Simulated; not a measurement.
# S4Sb4I4, r2SCAN: a self-consistent calculation at fixed positions

Program: an electronic-structure code (development build), plane waves with its own PAW datasets. The cell is a slab in vacuum. It was generated, and needn't be a real material.

## Input

Lengths are in Å, energies in eV and positions fractional. Keys for the starting density, mixing and convergence are left out.

```yaml
crystal:
  lattice:
    - [9.925387, 0.0, 0.0]
    - [-0.022915, 4.031409, 0.0]
    - [0.0, 0.0, 24.08591969]
  atoms:
    - { symbol: S, position: [0.040079, 0.22526, 0.63273255] }
    - { symbol: S, position: [0.952564, 0.70361, 0.40714478] }
    - { symbol: S, position: [0.448179, 0.243511, 0.46227846] }
    - { symbol: S, position: [0.523724, 0.732137, 0.55588466] }
    - { symbol: Sb, position: [0.116476, 0.336542, 0.38926685] }
    - { symbol: Sb, position: [0.820318, 0.744614, 0.64709672] }
    - { symbol: Sb, position: [0.387252, 0.265108, 0.5554502] }
    - { symbol: Sb, position: [0.638999, 0.702589, 0.4762476] }
    - { symbol: I, position: [0.848, 0.340127, 0.52232507] }
    - { symbol: I, position: [0.193105, 0.753183, 0.50954525] }
    - { symbol: I, position: [0.68227, 0.221728, 0.35761975] }
    - { symbol: I, position: [0.326361, 0.757895, 0.35290328] }
kpoints:
  mp_grid: { grid: [2, 5, 1], shift: [0.5, 0.5, 0.0] }
magnetization:
  spin_polarized: false
scf:
  occupations: { method: methfessel_paxton, width: 0.0868 }
  lower_state_search: "off"
hamiltonian:
  pseudopotentials: { kind: paw }
  xc: r2scan
efield:
  axis: 3
  dipole_correction: true
  amplitude: 0.213
basis:
  ecutwfc: 500
```

## Result

- Free energy: -59728.1675 eV per cell, -4977.3473 eV per atom (its zero depends on the PAW datasets)
- Energy extrapolated to zero smearing: -59728.1663 eV per cell
- Valence electrons: 152
- k-points at the start of the run: 5
- Spin: not polarised

Electrons near each atom are the smooth valence density's integral over a sphere (radii in Å: S 1.32, Sb 1.40, I 1.40). The spheres may overlap, only waves up to 11 Å⁻¹ are summed, and the values aren't ionic charges.

| Atom | Electrons |
|---|---|
| S 1 | 4.92 |
| S 2 | 5.31 |
| S 3 | 5.38 |
| S 4 | 5.73 |
| Sb 5 | 13.02 |
| Sb 6 | 12.68 |
| Sb 7 | 13.25 |
| Sb 8 | 13.10 |
| I 9 | 15.06 |
| I 10 | 15.12 |
| I 11 | 15.00 |
| I 12 | 15.09 |

Long-wave Fourier components of the smooth valence density, as its integral over the cell times exp(-iG·r), in electrons:

| h k l | d, Å | Re | Im |
|---|---|---|---|
| 0 0 1 | 24.086 | -123 | -16.4 |
| 0 0 2 | 12.043 | 58.3 | 19.2 |
| 1 0 0 | 9.925 | -2.40 | 2.62 |
| 1 0 1 | 9.177 | -7.52 | 8.55 |
| 1 0 -1 | 9.177 | 14.1 | -9.53 |
| 0 0 3 | 8.029 | -2.09 | -5.31 |
| 1 0 2 | 7.659 | 5.97 | -10.9 |
| 1 0 -2 | 7.659 | -17.0 | 3.93 |
| 1 0 3 | 6.242 | 7.15 | -0.12 |
| 1 0 -3 | 6.242 | 9.03 | 9.12 |
| 0 0 4 | 6.021 | -13.6 | -15.9 |
| 1 0 4 | 5.148 | -21.9 | 15.7 |
| 1 0 -4 | 5.148 | 3.65 | -16.1 |
| 2 0 0 | 4.963 | -23.1 | 4.02 |

This state isn't known to be the ground state.
